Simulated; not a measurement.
# Ge4Tb2, PBE +U: a self-consistent calculation at fixed positions

Program: an electronic-structure code (development build), plane waves with its own PAW datasets. The cell is a known structure type with other elements put in, then strained and with its atoms displaced. It was generated, and needn't be a real material.

## Input

Lengths are in Å, energies in eV and positions fractional. Keys for the starting density, mixing and convergence are left out.

```yaml
crystal:
  lattice:
    - [0.09345, 4.2099, -0.022919]
    - [4.293692, 0.09345, -0.090755]
    - [2.346431, 2.190277, -6.984055]
  atoms:
    - { symbol: Ge, position: [0.417069, 0.444358, 0.156789], spin: 0.0 }
    - { symbol: Ge, position: [0.155246, 0.704052, 0.656816], spin: 0.0 }
    - { symbol: Ge, position: [0.315622, 0.805309, 0.319531], spin: 0.0 }
    - { symbol: Ge, position: [0.563185, 0.542341, 0.833994], spin: 0.0 }
    - { symbol: Tb, position: [0.966823, 0.019264, 0.974371], spin: 6.0 }
    - { symbol: Tb, position: [0.768342, 0.215554, 0.524836], spin: -6.0 }
kpoints:
  mp_grid: { grid: [5, 5, 3], shift: [0.0, 0.0, 0.5] }
magnetization:
  spin_polarized: true
scf:
  occupations: { method: fermi_dirac }
hamiltonian:
  pseudopotentials: { kind: paw }
  xc: pbe
  hubbard:
    projectors: all-electron-ortho-atomic
    sites: [{ species: Tb, l: f, u_eff: 6.34 }]
basis:
  ecutwfc: 420
```

## Result

- Free energy: -37068.4068 eV per cell, -6178.0678 eV per atom (its zero depends on the PAW datasets)
- Energy extrapolated to zero smearing: -37068.3650 eV per cell
- Valence electrons: 94
- k-points at the start of the run: 38
- Spin: collinear
- Total spin moment of the cell: about 0.0 μB

Electrons near each atom are the smooth valence density's integral over a sphere (radii in Å: Ge 1.40, Tb 1.40). The spheres may overlap, only waves up to 11 Å⁻¹ are summed, and the values aren't ionic charges. The spin moments are the program's own, from other spheres that don't overlap.

| Atom | Electrons | Spin moment, μB |
|---|---|---|
| Ge 1 | 13.32 | -0.01 |
| Ge 2 | 13.31 | 0.00 |
| Ge 3 | 13.26 | 0.01 |
| Ge 4 | 13.36 | 0.00 |
| Tb 5 | 16.75 | 6.08 |
| Tb 6 | 16.74 | -6.06 |

Long-wave Fourier components of the smooth valence density, as its integral over the cell times exp(-iG·r), in electrons:

| h k l | d, Å | Re | Im |
|---|---|---|---|
| 0 0 1 | 6.922 | 1.03 | 4.81 |
| 0 1 1 | 4.146 | -3.14 | -3.21 |
| 0 1 0 | 4.047 | -3.85 | 5.07 |
| 1 0 1 | 4.036 | -12.8 | 8.66 |
| 1 0 0 | 4.014 | -2.98 | -4.02 |
| 0 0 2 | 3.461 | 4.03 | -2.05 |
| 0 1 2 | 3.210 | 14.1 | -13.8 |
| 1 0 2 | 3.124 | 14.8 | 17.5 |
| 1 0 -1 | 3.094 | 10.2 | -11.0 |
| 0 1 -1 | 3.076 | 1.61 | 3.70 |
| 1 1 1 | 3.070 | -0.37 | 3.45 |
| 1 -1 0 | 2.939 | 0.27 | 5.46 |
| 1 1 2 | 2.847 | 31.4 | 4.04 |
| 1 1 0 | 2.768 | 47.1 | 4.18 |

This state isn't known to be the ground state. An open f shell has many self-consistent states, and a run often ends in a higher one.
